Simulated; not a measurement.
# B2O6Li2Cd2, r2SCAN: a self-consistent calculation at fixed positions

Program: an electronic-structure code (development build), plane waves with its own PAW datasets. The cell is strained, with displaced atoms. It was generated, and needn't be a real material.

## Input

Lengths are in Å, energies in eV and positions fractional. Keys for the starting density, mixing and convergence are left out.

```yaml
crystal:
  lattice:
    - [1.983146, 4.006773, 2.618753]
    - [6.10021, 0.001685, -0.000617]
    - [-0.032368, 0.129243, -5.238537]
  atoms:
    - { symbol: B, position: [0.185932, 0.737673, 0.923869] }
    - { symbol: B, position: [0.810161, 0.258382, 0.069304] }
    - { symbol: O, position: [0.362317, 0.822297, 0.844226] }
    - { symbol: O, position: [0.627901, 0.173295, 0.139941] }
    - { symbol: O, position: [0.267813, 0.693564, 0.231248] }
    - { symbol: O, position: [0.726559, 0.294321, 0.780241] }
    - { symbol: Li, position: [0.444445, 0.334962, 0.36682] }
    - { symbol: Li, position: [0.571204, 0.677624, 0.631674] }
    - { symbol: Cd, position: [0.164752, 0.229665, 0.747028] }
    - { symbol: Cd, position: [0.847823, 0.764042, 0.261757] }
    - { symbol: O, position: [0.042461, 0.32938, 0.284682] }
    - { symbol: O, position: [0.96264, 0.670608, 0.718924] }
kpoints:
  mp_grid: { grid: [5, 4, 4], shift: [0.5, 0.0, 0.0] }
magnetization:
  spin_polarized: false
scf:
  occupations: { method: gaussian, width: 0.03 }
  lower_state_search: "off"
hamiltonian:
  pseudopotentials: { kind: paw }
  xc: r2scan
basis:
  ecutwfc: 500
```

## Result

- Free energy: -20681.0847 eV per cell, -1723.4237 eV per atom (its zero depends on the PAW datasets)
- Energy extrapolated to zero smearing: -20681.0847 eV per cell
- Valence electrons: 88
- k-points at the start of the run: 42
- Spin: not polarised

Electrons near each atom are the smooth valence density's integral over a sphere (radii in Å: B 1.15, O 0.95, Li 1.40, Cd 1.40). The spheres may overlap, only waves up to 11 Å⁻¹ are summed, and the values aren't ionic charges.

| Atom | Electrons |
|---|---|
| B 1 | 5.03 |
| B 2 | 5.16 |
| O 3 | 5.87 |
| O 4 | 5.89 |
| O 5 | 5.86 |
| O 6 | 5.92 |
| Li 7 | 3.91 |
| Li 8 | 3.95 |
| Cd 9 | 18.75 |
| Cd 10 | 18.76 |
| O 11 | 5.87 |
| O 12 | 5.94 |

Long-wave Fourier components of the smooth valence density, as its integral over the cell times exp(-iG·r), in electrons:

| h k l | d, Å | Re | Im |
|---|---|---|---|
| 0 1 0 | 5.491 | -2.70 | 0.09 |
| 0 0 1 | 4.455 | 4.59 | 0.37 |
| 1 0 -1 | 4.356 | -23.9 | 0.88 |
| 1 1 0 | 4.281 | -14.3 | 1.41 |
| 1 0 0 | 4.070 | 16.2 | -0.87 |
| 0 1 1 | 3.917 | 24.4 | -0.43 |
| 1 1 -1 | 3.915 | -15.7 | 0.13 |
| 0 1 -1 | 3.133 | -14.0 | -2.40 |
| 1 -1 -1 | 3.065 | -8.42 | -0.22 |
| 1 2 0 | 2.948 | -15.1 | -0.28 |
| 1 -1 0 | 2.747 | 5.36 | -1.33 |
| 0 2 0 | 2.746 | -45.4 | -1.55 |
| 1 2 -1 | 2.634 | 6.79 | -0.38 |
| 1 1 1 | 2.629 | 25.6 | 0.01 |

This state isn't known to be the ground state.
